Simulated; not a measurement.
# Cr2N2, PBE +U: a self-consistent calculation at fixed positions

Program: an electronic-structure code (development build), plane waves with its own PAW datasets. The cell is a known structure type with other elements put in, at an estimated volume. It was generated, and needn't be a real material.

## Input

Lengths are in Å, energies in eV and positions fractional. Keys for the starting density, mixing and convergence are left out.

```yaml
crystal:
  lattice:
    - [4.16083434, 2.08041717, 2.08041717]
    - [2.08041717, 4.16083434, 2.08041717]
    - [2.08041717, 2.08041717, 4.16083434]
  atoms:
    - { symbol: Cr, position: [0.0, 0.0, 0.0], spin: 3.0 }
    - { symbol: Cr, position: [0.5, 0.5, 0.5], spin: -3.0 }
    - { symbol: "N", position: [0.25, 0.25, 0.25] }
    - { symbol: "N", position: [0.75, 0.75, 0.75] }
kpoints:
  mp_grid: { grid: [7, 7, 7], shift: [0.0, 0.0, 0.0] }
magnetization:
  spin_polarized: true
scf:
  occupations: { method: fermi_dirac }
hamiltonian:
  pseudopotentials: { kind: paw }
  xc: pbe
  hubbard:
    projectors: all-electron-ortho-atomic
    sites: [{ species: Cr, l: d, u_eff: 1.87 }]
basis:
  ecutwfc: 420
```

## Result

- Free energy: -7522.6814 eV per cell, -1880.6704 eV per atom (its zero depends on the PAW datasets)
- Energy extrapolated to zero smearing: -7522.6785 eV per cell
- Valence electrons: 38
- k-points at the start of the run: 44
- Spin: collinear
- Total spin moment of the cell: about 0.0 μB

Electrons near each atom are the smooth valence density's integral over a sphere (radii in Å: Cr 1.40, N 1.02). The spheres may overlap, only waves up to 11 Å⁻¹ are summed, and the values aren't ionic charges. The spin moments are the program's own, from other spheres that don't overlap.

| Atom | Electrons | Spin moment, μB |
|---|---|---|
| Cr 1 | 13.97 | 2.40 |
| Cr 2 | 13.97 | -2.40 |
| N 3 | 5.04 | 0.00 |
| N 4 | 5.04 | 0.00 |

Long-wave Fourier components of the smooth valence density, as its integral over the cell times exp(-iG·r), in electrons:

| h k l | d, Å | Re | Im |
|---|---|---|---|
| 0 1 1 | 2.402 | 10.3 | 0.00 |
| 1 0 1 | 2.402 | 10.3 | 0.00 |
| 1 1 0 | 2.402 | 10.3 | 0.00 |
| 2 2 2 | 2.402 | 10.4 | 0.00 |
| 1 1 2 | 2.080 | 18.3 | 0.00 |
| 1 2 1 | 2.080 | 18.3 | 0.00 |
| 2 1 1 | 2.080 | 18.3 | 0.00 |
| 1 0 -1 | 1.471 | 10.6 | 0.00 |
| 1 -1 0 | 1.471 | 10.6 | 0.00 |
| 2 3 3 | 1.471 | 10.7 | 0.00 |
| 3 2 3 | 1.471 | 10.7 | 0.00 |
| 3 3 2 | 1.471 | 10.7 | 0.00 |
| 0 1 -1 | 1.471 | 10.6 | 0.00 |
| 0 0 2 | 1.254 | 5.21 | 0.00 |

This state isn't known to be the ground state.
